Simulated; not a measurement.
# Bi3Yb, PBE: a self-consistent calculation at fixed positions

Program: an electronic-structure code (development build), plane waves with its own PAW datasets. The cell is a known structure type with other elements put in, then strained and with its atoms displaced. It was generated, and needn't be a real material.

## Input

Lengths are in Å, energies in eV and positions fractional. Keys for the starting density, mixing and convergence are left out.

```yaml
crystal:
  lattice:
    - [4.662829, -0.017403, 0.041918]
    - [-0.017403, 4.782596, -0.0239]
    - [0.041918, -0.0239, 4.794959]
  atoms:
    - { symbol: Bi, position: [0.996402, 0.506953, 0.499978] }
    - { symbol: Bi, position: [0.496977, 0.987798, 0.488282] }
    - { symbol: Bi, position: [0.488192, 0.497239, 0.987384] }
    - { symbol: Yb, position: [0.003978, 0.99425, 0.011625] }
kpoints:
  mp_grid: { grid: [4, 4, 4], shift: [0.5, 0.0, 0.5] }
magnetization:
  spin_polarized: false
scf:
  occupations: { method: fermi_dirac }
  lower_state_search: "off"
hamiltonian:
  pseudopotentials: { kind: paw }
  xc: pbe
basis:
  ecutwfc: 420
```

## Result

- Free energy: -50985.6960 eV per cell, -12746.4240 eV per atom (its zero depends on the PAW datasets)
- Energy extrapolated to zero smearing: -50985.6430 eV per cell
- Valence electrons: 69
- k-points at the start of the run: 32
- Spin: not polarised

Electrons near each atom are the smooth valence density's integral over a sphere (radii in Å: Bi 1.40, Yb 1.40). The spheres may overlap, only waves up to 11 Å⁻¹ are summed, and the values aren't ionic charges.

| Atom | Electrons |
|---|---|
| Bi 1 | 12.91 |
| Bi 2 | 12.92 |
| Bi 3 | 12.92 |
| Yb 4 | 22.08 |

Long-wave Fourier components of the smooth valence density, as its integral over the cell times exp(-iG·r), in electrons:

| h k l | d, Å | Re | Im |
|---|---|---|---|
| 0 0 1 | 4.794 | 8.76 | -1.42 |
| 0 1 0 | 4.782 | 8.78 | 1.90 |
| 1 0 0 | 4.662 | 8.81 | -1.30 |
| 0 1 -1 | 3.403 | 8.52 | 2.07 |
| 1 0 1 | 3.372 | 8.58 | -2.48 |
| 0 1 1 | 3.369 | 8.71 | -3.22 |
| 1 -1 0 | 3.350 | 8.58 | -0.66 |
| 1 1 0 | 3.326 | 8.58 | 0.34 |
| 1 0 -1 | 3.313 | 8.53 | 0.21 |
| 1 -1 1 | 2.772 | 37.0 | -0.54 |
| 1 1 1 | 2.740 | 36.6 | 1.28 |
| 1 1 -1 | 2.726 | 36.6 | 1.40 |
| 1 -1 -1 | 2.721 | 36.5 | -0.43 |
| 0 0 2 | 2.397 | 31.5 | -0.26 |

This state isn't known to be the ground state.
